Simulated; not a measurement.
# Se4SnCdTe2, PBE: a self-consistent calculation at fixed positions

Program: an electronic-structure code (development build), plane waves with its own PAW datasets. The cell is a known structure type with other elements put in, then strained and with its atoms displaced. It was generated, and needn't be a real material.

## Input

Lengths are in Å, energies in eV and positions fractional. Keys for the starting density, mixing and convergence are left out.

```yaml
crystal:
  lattice:
    - [0.067943, 6.334203, 0.07809]
    - [6.301032, 0.067943, 0.033988]
    - [3.151267, 3.124747, -6.05856]
  atoms:
    - { symbol: Se, position: [0.400875, 0.411777, 0.734736] }
    - { symbol: Se, position: [0.583891, 0.135889, 0.285729] }
    - { symbol: Se, position: [0.872132, 0.871807, 0.726043] }
    - { symbol: Se, position: [0.135058, 0.609097, 0.288691] }
    - { symbol: Sn, position: [0.500418, 0.497777, 0.991451] }
    - { symbol: Cd, position: [0.979133, 0.989333, 0.998342] }
    - { symbol: Te, position: [0.786042, 0.231023, 0.480807] }
    - { symbol: Te, position: [0.24448, 0.72745, 0.531353] }
kpoints:
  mp_grid: { grid: [3, 3, 3], shift: [0.5, 0.5, 0.0] }
magnetization:
  spin_polarized: false
scf:
  occupations: { method: fermi_dirac }
  lower_state_search: "off"
hamiltonian:
  pseudopotentials: { kind: paw }
  xc: pbe
basis:
  ecutwfc: 420
```

## Result

- Free energy: -50111.7095 eV per cell, -6263.9637 eV per atom (its zero depends on the PAW datasets)
- Energy extrapolated to zero smearing: -50111.6329 eV per cell
- Valence electrons: 130
- k-points at the start of the run: 14
- Spin: not polarised

Electrons near each atom are the smooth valence density's integral over a sphere (radii in Å: Se 1.40, Sn 1.40, Cd 1.40, Te 1.40). The spheres may overlap, only waves up to 11 Å⁻¹ are summed, and the values aren't ionic charges.

| Atom | Electrons |
|---|---|
| Se 1 | 15.14 |
| Se 2 | 15.06 |
| Se 3 | 15.14 |
| Se 4 | 15.02 |
| Sn 5 | 12.27 |
| Cd 6 | 18.57 |
| Te 7 | 14.16 |
| Te 8 | 14.22 |

Long-wave Fourier components of the smooth valence density, as its integral over the cell times exp(-iG·r), in electrons:

| h k l | d, Å | Re | Im |
|---|---|---|---|
| 0 0 1 | 6.113 | -7.44 | 2.36 |
| 1 0 0 | 5.680 | 4.71 | 0.42 |
| 0 1 0 | 5.624 | 1.71 | 1.96 |
| 0 1 1 | 5.576 | -2.09 | -1.08 |
| 1 0 1 | 5.567 | 1.46 | 3.06 |
| 1 1 1 | 4.514 | 2.81 | 2.38 |
| 1 -1 0 | 4.419 | 4.24 | 5.07 |
| 1 1 0 | 3.676 | 47.2 | 51.3 |
| 1 -1 -1 | 3.598 | 49.5 | -49.9 |
| 1 1 2 | 3.589 | 38.1 | -42.2 |
| 1 -1 1 | 3.565 | 44.4 | 42.6 |
| 1 0 -1 | 3.466 | 3.96 | 1.91 |
| 0 1 -1 | 3.438 | 12.9 | 1.96 |
| 0 1 2 | 3.406 | 16.6 | -1.46 |

This state isn't known to be the ground state.
